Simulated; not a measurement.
# O4S2Sc4, PBE: a self-consistent calculation at fixed positions

Program: an electronic-structure code (development build), plane waves with its own PAW datasets. The cell matches entry 1537470 of the Crystallography Open Database, at 1.009 times its volume per atom.

## Input

Lengths are in Å, energies in eV and positions fractional. Keys for the starting density, mixing and convergence are left out.

```yaml
crystal:
  lattice:
    - [1.765173, 3.057366, 0.0]
    - [-1.765173, 3.057366, 0.0]
    - [0.0, 0.0, 12.557223]
  atoms:
    - { symbol: O, position: [0.3333, 0.3334, 0.0661] }
    - { symbol: O, position: [0.6666, 0.6667, 0.5661] }
    - { symbol: O, position: [0.3333, 0.3334, 0.4339] }
    - { symbol: O, position: [0.6667, 0.6667, 0.9339] }
    - { symbol: S, position: [0.0, 0.0, 0.25] }
    - { symbol: S, position: [0.0, 0.0, 0.75] }
    - { symbol: Sc, position: [0.3333, 0.3334, 0.89298] }
    - { symbol: Sc, position: [0.6666, 0.6667, 0.39298] }
    - { symbol: Sc, position: [0.3333, 0.3334, 0.60702] }
    - { symbol: Sc, position: [0.6667, 0.6667, 0.10702] }
kpoints:
  mp_grid: { grid: [6, 6, 2], shift: [0.0, 0.0, 0.5] }
magnetization:
  spin_polarized: false
scf:
  occupations: { method: fermi_dirac }
  lower_state_search: "off"
hamiltonian:
  pseudopotentials: { kind: paw }
  xc: pbe
basis:
  ecutwfc: 420
```

## Result

- Free energy: -12637.5607 eV per cell, -1263.7561 eV per atom (its zero depends on the PAW datasets)
- Energy extrapolated to zero smearing: -12637.5607 eV per cell
- Valence electrons: 80
- k-points at the start of the run: 21
- Spin: not polarised

Electrons near each atom are the smooth valence density's integral over a sphere (radii in Å: O 0.95, S 1.32, Sc 1.40). The spheres may overlap, only waves up to 11 Å⁻¹ are summed, and the values aren't ionic charges.

| Atom | Electrons |
|---|---|
| O 1 | 5.75 |
| O 2 | 5.75 |
| O 3 | 5.75 |
| O 4 | 5.75 |
| S 5 | 5.47 |
| S 6 | 5.47 |
| Sc 7 | 9.86 |
| Sc 8 | 9.86 |
| Sc 9 | 9.86 |
| Sc 10 | 9.86 |

Long-wave Fourier components of the smooth valence density, as its integral over the cell times exp(-iG·r), in electrons:

| h k l | d, Å | Re | Im |
|---|---|---|---|
| 0 0 2 | 6.279 | 13.5 | 0.00 |
| 0 0 4 | 3.139 | -19.3 | 0.00 |
| 0 1 0 | 3.057 | -16.6 | 0.01 |
| 1 1 0 | 3.057 | -16.6 | 0.00 |
| 1 0 0 | 3.057 | -16.6 | 0.00 |
| 0 1 1 | 2.971 | 7.15 | 0.00 |
| 0 1 -1 | 2.971 | -7.15 | 0.00 |
| 1 1 1 | 2.971 | -7.15 | 0.00 |
| 1 1 -1 | 2.971 | 7.14 | 0.00 |
| 1 0 1 | 2.971 | 7.15 | 0.00 |
| 1 0 -1 | 2.971 | -7.14 | 0.00 |
| 0 1 2 | 2.749 | -13.0 | 0.00 |
| 0 1 -2 | 2.749 | -13.0 | 0.00 |
| 1 1 2 | 2.749 | -13.0 | 0.00 |

This state isn't known to be the ground state.
